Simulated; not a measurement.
# Ba2Co2S4, r2SCAN: a self-consistent calculation at fixed positions

Program: an electronic-structure code (development build), plane waves with its own PAW datasets. The cell matches entry 2010018 of the Crystallography Open Database, at 1.050 times its volume per atom.

## Input

Lengths are in Å, energies in eV and positions fractional. Keys for the starting density, mixing and convergence are left out.

```yaml
crystal:
  lattice:
    - [4.64729086, 0.0, 0.0]
    - [0.0, 9.0821864, 0.0]
    - [-0.03485722, 0.0, 4.64411001]
  atoms:
    - { symbol: Ba, position: [0.75, 0.1976, 0.75], spin: 0.0 }
    - { symbol: Ba, position: [0.25, 0.8024, 0.25], spin: 0.0 }
    - { symbol: Co, position: [0.75, 0.5938, 0.75], spin: 3.0 }
    - { symbol: Co, position: [0.25, 0.4062, 0.25], spin: 3.0 }
    - { symbol: S, position: [0.75, 0.849, 0.75], spin: 0.0 }
    - { symbol: S, position: [0.25, 0.151, 0.25], spin: 0.0 }
    - { symbol: S, position: [0.75, 0.5, 0.25], spin: 0.0 }
    - { symbol: S, position: [0.25, 0.5, 0.75], spin: 0.0 }
kpoints:
  mp_grid: { grid: [4, 2, 4], shift: [0.5, 0.5, 0.5] }
magnetization:
  spin_polarized: true
scf:
  occupations: { method: fermi_dirac }
hamiltonian:
  pseudopotentials: { kind: paw }
  xc: r2scan
basis:
  ecutwfc: 500
```

## Result

- Free energy: -25826.3007 eV per cell, -3228.2876 eV per atom (its zero depends on the PAW datasets)
- Energy extrapolated to zero smearing: -25826.2642 eV per cell
- Valence electrons: 78
- k-points at the start of the run: 16 (the crystal's symmetry wasn't imposed)
- Spin: collinear
- Total spin moment of the cell: about 5.6 μB

Electrons near each atom are the smooth valence density's integral over a sphere (radii in Å: Ba 1.40, Co 1.39, S 1.32). The spheres may overlap, only waves up to 11 Å⁻¹ are summed, and the values aren't ionic charges. The spin moments are the program's own, from other spheres that don't overlap.

| Atom | Electrons | Spin moment, μB |
|---|---|---|
| Ba 1 | 7.31 | 0.01 |
| Ba 2 | 7.31 | 0.01 |
| Co 3 | 16.32 | 2.33 |
| Co 4 | 16.32 | 2.34 |
| S 5 | 5.36 | 0.08 |
| S 6 | 5.36 | 0.08 |
| S 7 | 5.43 | 0.14 |
| S 8 | 5.43 | 0.14 |

Long-wave Fourier components of the smooth valence density, as the integral over the cell of the density times exp(-iG·r), in electrons:

| h k l | d, Å | Re | Im |
|---|---|---|---|
| 0 1 0 | 9.082 | -26.1 | 0.00 |
| 0 2 0 | 4.541 | 7.59 | 0.00 |
| 1 1 0 | 4.137 | -12.3 | 0.00 |
| 1 -1 0 | 4.137 | 12.3 | 0.00 |
| 0 1 1 | 4.135 | -12.3 | 0.00 |
| 0 1 -1 | 4.135 | 12.3 | 0.00 |
| 1 0 -1 | 3.297 | 34.1 | 0.00 |
| 1 0 1 | 3.273 | -33.9 | 0.00 |
| 1 2 0 | 3.248 | 22.9 | 0.00 |
| 1 -2 0 | 3.248 | -22.9 | 0.00 |
| 0 2 1 | 3.247 | 22.9 | 0.00 |
| 0 2 -1 | 3.247 | -22.9 | 0.00 |
| 1 1 -1 | 3.099 | -9.78 | 0.03 |
| 1 -1 -1 | 3.099 | -9.78 | -0.03 |

This state isn't known to be the ground state.
